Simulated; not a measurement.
# Ag2Ga2S3Se, a composed functional: a self-consistent calculation at fixed positions

Program: an electronic-structure code (development build), plane waves with its own PAW datasets. The cell is a crystal's, with a point defect. It was generated, and needn't be a real material.

## Input

Lengths are in Å, energies in eV and positions fractional. Keys for the starting density, mixing and convergence are left out.

```yaml
crystal:
  lattice:
    - [-0.186611, 5.6888, -0.133394]
    - [5.638101, -0.186611, 0.065515]
    - [2.667223, 2.87025, -5.195619]
  atoms:
    - { symbol: Ag, position: [0.968223, 0.985171, 0.027939] }
    - { symbol: Ag, position: [0.768801, 0.244247, 0.476193] }
    - { symbol: Ga, position: [0.518849, 0.518761, 0.000147] }
    - { symbol: Ga, position: [0.2843, 0.768645, 0.498004] }
    - { symbol: S, position: [0.374384, 0.421952, 0.731258] }
    - { symbol: Se, position: [0.596608, 0.110671, 0.243969] }
    - { symbol: S, position: [0.861288, 0.837346, 0.759029] }
    - { symbol: S, position: [0.138635, 0.608559, 0.262406] }
kpoints:
  mp_grid: { grid: [4, 4, 4], shift: [0.5, 0.5, 0.0] }
magnetization:
  spin_polarized: false
scf:
  occupations: { method: fermi_dirac }
  lower_state_search: "off"
hamiltonian:
  pseudopotentials: { kind: paw }
  xc: { exchange: r2scan, correlation: pbesol }
total_charge: -1
basis:
  ecutwfc: 500
```

## Result

- Free energy: -31017.6108 eV per cell, -3877.2014 eV per atom (its zero depends on the PAW datasets)
- Energy extrapolated to zero smearing: -31017.5538 eV per cell
- Valence electrons: 99
- k-points at the start of the run: 32
- Spin: not polarised

Electrons near each atom are the smooth valence density's integral over a sphere (radii in Å: Ag 1.40, Ga 1.40, S 1.32, Se 1.40). The spheres may overlap, only waves up to 11 Å⁻¹ are summed, and the values aren't ionic charges.

| Atom | Electrons |
|---|---|
| Ag 1 | 18.29 |
| Ag 2 | 18.32 |
| Ga 3 | 12.55 |
| Ga 4 | 12.72 |
| S 5 | 5.52 |
| Se 6 | 15.83 |
| S 7 | 5.73 |
| S 8 | 5.59 |

Long-wave Fourier components of the smooth valence density, as its integral over the cell times exp(-iG·r), in electrons:

| h k l | d, Å | Re | Im |
|---|---|---|---|
| 0 0 1 | 5.157 | -0.18 | -14.7 |
| 1 0 1 | 5.070 | 12.0 | 5.58 |
| 0 1 0 | 4.984 | 12.4 | -6.62 |
| 0 1 1 | 4.898 | -5.36 | -3.88 |
| 1 0 0 | 4.879 | -4.23 | 14.3 |
| 1 -1 0 | 4.133 | -8.83 | 5.17 |
| 1 1 1 | 3.872 | 8.61 | 4.77 |
| 1 -1 1 | 3.304 | 44.6 | 18.5 |
| 1 -1 -1 | 3.152 | 44.1 | -21.2 |
| 1 1 2 | 3.122 | 47.3 | -21.9 |
| 1 1 0 | 3.072 | 39.6 | 16.3 |
| 1 0 2 | 3.001 | 7.02 | -0.02 |
| 0 1 -1 | 2.961 | 10.6 | 15.2 |
| 0 1 2 | 2.907 | 1.34 | -0.91 |

This state isn't known to be the ground state.
